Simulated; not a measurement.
# W2Al2B2, PBE: a self-consistent calculation at fixed positions

Program: an electronic-structure code (development build), plane waves with its own PAW datasets. The cell is strained, with displaced atoms. It was generated, and needn't be a real material.

## Input

Lengths are in Å, energies in eV and positions fractional. Keys for the starting density, mixing and convergence are left out.

```yaml
crystal:
  lattice:
    - [3.234568, -0.073829, 0.101853]
    - [1.777619, -7.200782, 0.194738]
    - [-0.098684, 0.06416, -3.072369]
  atoms:
    - { symbol: W, position: [0.883678, 0.161023, 0.806924] }
    - { symbol: W, position: [0.046676, 0.813255, 0.254894] }
    - { symbol: Al, position: [0.341519, 0.415773, 0.262584] }
    - { symbol: Al, position: [0.763419, 0.597758, 0.822915] }
    - { symbol: B, position: [0.469903, 0.063919, 0.268522] }
    - { symbol: B, position: [0.484317, 0.92548, 0.76359] }
kpoints:
  mp_grid: { grid: [6, 3, 6], shift: [0.5, 0.5, 0.0] }
magnetization:
  spin_polarized: false
scf:
  occupations: { method: fermi_dirac }
  lower_state_search: "off"
hamiltonian:
  pseudopotentials: { kind: paw }
  xc: pbe
basis:
  ecutwfc: 420
```

## Result

- Free energy: -22156.9719 eV per cell, -3692.8286 eV per atom (its zero depends on the PAW datasets)
- Energy extrapolated to zero smearing: -22156.9536 eV per cell
- Valence electrons: 40
- k-points at the start of the run: 54
- Spin: not polarised

Electrons near each atom are the smooth valence density's integral over a sphere (radii in Å: W 1.40, Al 1.40, B 1.15). The spheres may overlap, only waves up to 11 Å⁻¹ are summed, and the values aren't ionic charges.

| Atom | Electrons |
|---|---|
| W 1 | 12.75 |
| W 2 | 12.84 |
| Al 3 | 2.49 |
| Al 4 | 2.73 |
| B 5 | 3.34 |
| B 6 | 3.34 |

Long-wave Fourier components of the smooth valence density, as its integral over the cell times exp(-iG·r), in electrons:

| h k l | d, Å | Re | Im |
|---|---|---|---|
| 0 1 0 | 7.154 | 12.2 | 1.25 |
| 0 2 0 | 3.577 | -7.00 | -1.59 |
| 1 1 0 | 3.178 | 9.39 | 3.60 |
| 1 0 0 | 3.119 | 9.93 | 2.64 |
| 0 0 1 | 3.066 | 2.69 | -0.57 |
| 0 1 -1 | 2.859 | -9.41 | -2.80 |
| 0 1 1 | 2.779 | 11.1 | -1.19 |
| 1 2 0 | 2.728 | -2.40 | -1.13 |
| 1 -1 0 | 2.621 | -2.03 | -0.45 |
| 0 3 0 | 2.385 | -9.70 | -2.51 |
| 0 2 -1 | 2.374 | -7.68 | -3.16 |
| 1 1 -1 | 2.288 | -4.28 | -2.06 |
| 0 2 1 | 2.284 | 5.81 | -0.21 |
| 1 0 -1 | 2.245 | 5.58 | 2.49 |

This state isn't known to be the ground state.
